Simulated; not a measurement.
# Ta2O8Ag4, r2SCAN: a self-consistent calculation at fixed positions

Program: an electronic-structure code (development build), plane waves with its own PAW datasets. The cell is a known structure type with other elements put in, then strained and with its atoms displaced. It was generated, and needn't be a real material.

## Input

Lengths are in Å, energies in eV and positions fractional. Keys for the starting density, mixing and convergence are left out.

```yaml
crystal:
  lattice:
    - [-0.062942, 4.445875, 4.429075]
    - [4.39468, -0.066793, 4.432926]
    - [4.434185, 4.489232, -0.106299]
  atoms:
    - { symbol: Ta, position: [0.997202, 0.958312, 0.001413] }
    - { symbol: Ta, position: [0.201624, 0.290725, 0.271644] }
    - { symbol: O, position: [0.364531, 0.387608, 0.389782] }
    - { symbol: O, position: [0.43274, 0.833787, 0.877856] }
    - { symbol: O, position: [0.373107, 0.358954, 0.886322] }
    - { symbol: O, position: [0.884791, 0.360182, 0.895208] }
    - { symbol: O, position: [0.857574, 0.32449, 0.405463] }
    - { symbol: O, position: [0.842135, 0.832403, 0.916295] }
    - { symbol: O, position: [0.420434, 0.894101, 0.331661] }
    - { symbol: O, position: [0.862762, 0.897653, 0.399731] }
    - { symbol: Ag, position: [0.1065, 0.629396, 0.629773] }
    - { symbol: Ag, position: [0.616377, 0.602496, 0.125309] }
    - { symbol: Ag, position: [0.645252, 0.124908, 0.616748] }
    - { symbol: Ag, position: [0.633593, 0.591637, 0.643418] }
kpoints:
  mp_grid: { grid: [4, 4, 4], shift: [0.0, 0.5, 0.5] }
magnetization:
  spin_polarized: false
scf:
  occupations: { method: fermi_dirac, width: 0.0342 }
  lower_state_search: "off"
hamiltonian:
  pseudopotentials: { kind: paw }
  xc: r2scan
basis:
  ecutwfc: 500
```

## Result

- Free energy: -54844.3929 eV per cell, -3917.4566 eV per atom (its zero depends on the PAW datasets)
- Energy extrapolated to zero smearing: -54844.3725 eV per cell
- Valence electrons: 150
- k-points at the start of the run: 32
- Spin: not polarised

Electrons near each atom are the smooth valence density's integral over a sphere (radii in Å: Ta 1.40, O 0.95, Ag 1.40). The spheres may overlap, only waves up to 11 Å⁻¹ are summed, and the values aren't ionic charges.

| Atom | Electrons |
|---|---|
| Ta 1 | 11.20 |
| Ta 2 | 11.63 |
| O 3 | 5.75 |
| O 4 | 5.66 |
| O 5 | 5.64 |
| O 6 | 5.65 |
| O 7 | 5.90 |
| O 8 | 5.80 |
| O 9 | 5.57 |
| O 10 | 5.67 |
| Ag 11 | 18.20 |
| Ag 12 | 18.50 |
| Ag 13 | 18.61 |
| Ag 14 | 18.17 |

Long-wave Fourier components of the smooth valence density, as its integral over the cell times exp(-iG·r), in electrons:

| h k l | d, Å | Re | Im |
|---|---|---|---|
| 0 0 1 | 5.242 | -12.2 | 13.1 |
| 0 1 0 | 5.180 | -18.8 | 11.3 |
| 1 0 0 | 5.176 | -10.8 | 20.2 |
| 1 1 1 | 5.079 | -14.3 | -15.5 |
| 1 0 1 | 4.500 | -7.48 | -0.84 |
| 1 1 0 | 4.482 | 2.71 | 2.63 |
| 0 1 1 | 4.445 | -3.85 | 5.21 |
| 0 1 -1 | 3.216 | 12.2 | 9.92 |
| 1 0 -1 | 3.193 | 12.4 | -1.69 |
| 1 -1 0 | 3.171 | 13.0 | 3.29 |
| 1 1 2 | 3.153 | 13.6 | 0.95 |
| 2 1 1 | 3.137 | 13.0 | -2.25 |
| 1 2 1 | 3.120 | 11.3 | 5.46 |
| 1 1 -1 | 2.736 | 18.6 | -22.0 |

This state isn't known to be the ground state.
